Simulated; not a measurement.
# Be2K2F8PbCl, LDA: a self-consistent calculation at fixed positions

Program: an electronic-structure code (development build), plane waves with its own PAW datasets. The cell is a crystal's, with a point defect. It was generated, and needn't be a real material.

## Input

Lengths are in Å, energies in eV and positions fractional. Keys for the starting density, mixing and convergence are left out.

```yaml
crystal:
  lattice:
    - [5.621157, 0.008471, -0.018723]
    - [-2.803242, 4.971104, -0.01523]
    - [-2.831587, 1.618637, 6.704969]
  atoms:
    - { symbol: Be, position: [0.399531, 0.599482, 0.210305] }
    - { symbol: Be, position: [0.589242, 0.419097, 0.767991] }
    - { symbol: K, position: [0.210037, 0.794683, 0.619309] }
    - { symbol: K, position: [0.780297, 0.197657, 0.38113] }
    - { symbol: F, position: [0.308441, 0.667194, 0.982733] }
    - { symbol: F, position: [0.67423, 0.325785, 0.013206] }
    - { symbol: Pb, position: [0.013006, 0.993596, 0.00108] }
    - { symbol: F, position: [0.280767, 0.741065, 0.291716] }
    - { symbol: F, position: [0.268574, 0.265439, 0.282578] }
    - { symbol: F, position: [0.752337, 0.739826, 0.284417] }
    - { symbol: F, position: [0.715972, 0.285353, 0.700827] }
    - { symbol: F, position: [0.266721, 0.277918, 0.716354] }
    - { symbol: F, position: [0.723316, 0.741541, 0.707173] }
    - { symbol: Cl, position: [0.57691, 0.067601, 0.946299] }
kpoints:
  mp_grid: { grid: [4, 4, 3], shift: [0.5, 0.0, 0.5] }
magnetization:
  spin_polarized: false
scf:
  occupations: { method: gaussian, width: 0.0374 }
  lower_state_search: "off"
hamiltonian:
  pseudopotentials: { kind: paw }
  xc: lda
basis:
  ecutwfc: 420
```

## Result

- Free energy: -22171.9264 eV per cell, -1583.7090 eV per atom (its zero depends on the PAW datasets)
- Energy extrapolated to zero smearing: -22171.9245 eV per cell
- Valence electrons: 99
- k-points at the start of the run: 24
- Spin: not polarised

Electrons near each atom are the smooth valence density's integral over a sphere (radii in Å: Be 1.31, K 1.40, F 0.96, Pb 1.40, Cl 1.28). The spheres may overlap, only waves up to 11 Å⁻¹ are summed, and the values aren't ionic charges.

| Atom | Electrons |
|---|---|
| Be 1 | 4.76 |
| Be 2 | 5.85 |
| K 3 | 7.86 |
| K 4 | 7.84 |
| F 5 | 6.78 |
| F 6 | 6.98 |
| Pb 7 | 11.88 |
| F 8 | 6.71 |
| F 9 | 6.70 |
| F 10 | 6.70 |
| F 11 | 6.79 |
| F 12 | 6.75 |
| F 13 | 6.72 |
| Cl 14 | 7.63 |

Long-wave Fourier components of the smooth valence density, as its integral over the cell times exp(-iG·r), in electrons:

| h k l | d, Å | Re | Im |
|---|---|---|---|
| 0 0 1 | 6.703 | 10.3 | 1.93 |
| 0 1 0 | 4.841 | 7.30 | -1.23 |
| 1 -1 -1 | 4.751 | -3.60 | 0.78 |
| 1 0 0 | 4.749 | -3.19 | 1.12 |
| 0 1 1 | 4.441 | 10.5 | -2.07 |
| 1 0 -1 | 4.424 | 3.33 | 2.57 |
| 1 -1 0 | 4.394 | 0.16 | -1.60 |
| 0 1 -1 | 3.555 | 0.99 | -0.97 |
| 1 -1 -2 | 3.506 | -6.02 | 2.71 |
| 1 0 1 | 3.490 | -4.12 | -2.22 |
| 0 0 2 | 3.352 | -8.25 | 1.44 |
| 1 0 -2 | 3.126 | 8.75 | 2.68 |
| 0 1 2 | 3.112 | 13.1 | 1.87 |
| 1 -1 1 | 3.104 | 7.90 | -1.39 |

This state isn't known to be the ground state.
